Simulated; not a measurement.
# Zn4Ge4In2, r2SCAN: a self-consistent calculation at fixed positions

Program: an electronic-structure code (development build), plane waves with its own PAW datasets. The cell is a crystal's, with a point defect. It was generated, and needn't be a real material.

## Input

Lengths are in Å, energies in eV and positions fractional. Keys for the starting density, mixing and convergence are left out.

```yaml
crystal:
  lattice:
    - [6.741965, 0.000289, -0.000856]
    - [0.000289, 6.740098, 6.8e-05]
    - [-0.000494, 3.9e-05, 3.889192]
  atoms:
    - { symbol: Zn, position: [0.387159, 0.904802, 0.971371] }
    - { symbol: Ge, position: [0.129132, 0.367323, 0.015545] }
    - { symbol: Ge, position: [0.620269, 0.12251, 0.038883] }
    - { symbol: Ge, position: [0.886819, 0.598366, 0.952979] }
    - { symbol: Ge, position: [0.18587, 0.674073, 0.471518] }
    - { symbol: Zn, position: [0.329705, 0.148477, 0.479459] }
    - { symbol: Zn, position: [0.837366, 0.333145, 0.521747] }
    - { symbol: Zn, position: [0.678888, 0.856016, 0.505429] }
    - { symbol: In, position: [0.990225, 0.998146, 0.020666] }
    - { symbol: In, position: [0.471503, 0.500046, 9.0e-05] }
kpoints:
  mp_grid: { grid: [3, 3, 5], shift: [0.0, 0.0, 0.0] }
magnetization:
  spin_polarized: false
scf:
  occupations: { method: fermi_dirac }
  lower_state_search: "off"
hamiltonian:
  pseudopotentials: { kind: paw }
  xc: r2scan
basis:
  ecutwfc: 500
```

## Result

- Free energy: -41733.3398 eV per cell, -4173.3340 eV per atom (its zero depends on the PAW datasets)
- Energy extrapolated to zero smearing: -41733.2939 eV per cell
- Valence electrons: 130
- k-points at the start of the run: 23
- Spin: not polarised

Electrons near each atom are the smooth valence density's integral over a sphere (radii in Å: Zn 1.40, Ge 1.40, In 1.40). The spheres may overlap, only waves up to 11 Å⁻¹ are summed, and the values aren't ionic charges.

| Atom | Electrons |
|---|---|
| Zn 1 | 11.64 |
| Ge 2 | 13.31 |
| Ge 3 | 13.29 |
| Ge 4 | 13.11 |
| Ge 5 | 12.76 |
| Zn 6 | 11.27 |
| Zn 7 | 11.19 |
| Zn 8 | 11.19 |
| In 9 | 11.58 |
| In 10 | 11.56 |

Long-wave Fourier components of the smooth valence density, as its integral over the cell times exp(-iG·r), in electrons:

| h k l | d, Å | Re | Im |
|---|---|---|---|
| 1 0 0 | 6.742 | 1.71 | -2.76 |
| 0 1 0 | 6.740 | 1.26 | -2.99 |
| 1 1 0 | 4.767 | -14.3 | 4.08 |
| 1 -1 0 | 4.766 | -17.0 | 2.35 |
| 0 0 1 | 3.889 | 20.6 | -1.56 |
| 2 0 0 | 3.371 | -2.72 | 3.48 |
| 0 2 0 | 3.370 | 7.43 | -1.80 |
| 1 0 -1 | 3.369 | 3.98 | -0.85 |
| 0 1 1 | 3.369 | -5.85 | -8.57 |
| 0 1 -1 | 3.369 | 1.34 | -1.42 |
| 1 0 1 | 3.369 | -3.76 | 2.05 |
| 2 1 0 | 3.015 | -0.50 | -5.02 |
| 2 -1 0 | 3.015 | 0.75 | -2.04 |
| 1 2 0 | 3.014 | -6.31 | 4.04 |

This state isn't known to be the ground state.
